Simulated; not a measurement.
# MnSbRu2, PBE: a self-consistent calculation at fixed positions

Program: an electronic-structure code (development build), plane waves with its own PAW datasets. The cell is a known structure type with other elements put in, then strained and with its atoms displaced. It was generated, and needn't be a real material.

## Input

Lengths are in Å, energies in eV and positions fractional. Keys for the starting density, mixing and convergence are left out.

```yaml
crystal:
  lattice:
    - [-0.186146, 3.053985, 3.113287]
    - [3.167487, -0.141204, 3.068346]
    - [3.163138, 3.004694, -0.136855]
  atoms:
    - { symbol: Mn, position: [0.993345, 0.985546, 0.010581] }
    - { symbol: Sb, position: [0.49999, 0.503537, 0.496038] }
    - { symbol: Ru, position: [0.261619, 0.238436, 0.258566] }
    - { symbol: Ru, position: [0.761114, 0.756335, 0.730511] }
kpoints:
  mp_grid: { grid: [5, 5, 5], shift: [0.0, 0.0, 0.0] }
magnetization:
  spin_polarized: false
scf:
  occupations: { method: fermi_dirac }
  lower_state_search: "off"
hamiltonian:
  pseudopotentials: { kind: paw }
  xc: pbe
basis:
  ecutwfc: 420
```

## Result

- Free energy: -22139.2523 eV per cell, -5534.8131 eV per atom (its zero depends on the PAW datasets)
- Energy extrapolated to zero smearing: -22139.0888 eV per cell
- Valence electrons: 62
- k-points at the start of the run: 63
- Spin: not polarised

Electrons near each atom are the smooth valence density's integral over a sphere (radii in Å: Mn 1.40, Sb 1.40, Ru 1.40). The spheres may overlap, only waves up to 11 Å⁻¹ are summed, and the values aren't ionic charges.

| Atom | Electrons |
|---|---|
| Mn 1 | 14.45 |
| Sb 2 | 13.33 |
| Ru 3 | 15.15 |
| Ru 4 | 15.16 |

Long-wave Fourier components of the smooth valence density, as the integral over the cell of the density times exp(-iG·r), in electrons:

| h k l | d, Å | Re | Im |
|---|---|---|---|
| 1 0 0 | 3.762 | 1.27 | 0.49 |
| 0 1 0 | 3.700 | 2.59 | 1.30 |
| 0 0 1 | 3.689 | -0.69 | -1.10 |
| 1 1 1 | 3.483 | 2.15 | 0.71 |
| 0 1 1 | 3.250 | -0.35 | -0.77 |
| 1 1 0 | 3.154 | -0.32 | 2.35 |
| 1 0 1 | 3.095 | -0.11 | 0.71 |
| 1 0 -1 | 2.332 | 30.0 | -0.77 |
| 1 -1 0 | 2.313 | 29.8 | -1.53 |
| 0 1 -1 | 2.245 | 28.6 | 0.75 |
| 1 2 1 | 2.201 | 27.9 | 1.10 |
| 1 1 2 | 2.176 | 27.5 | 0.35 |
| 2 1 1 | 2.175 | 27.6 | -0.32 |
| 1 -1 -1 | 2.007 | 1.27 | 0.20 |

This state isn't known to be the ground state. Spin polarisation was switched off, and a magnetic state may lie much lower.
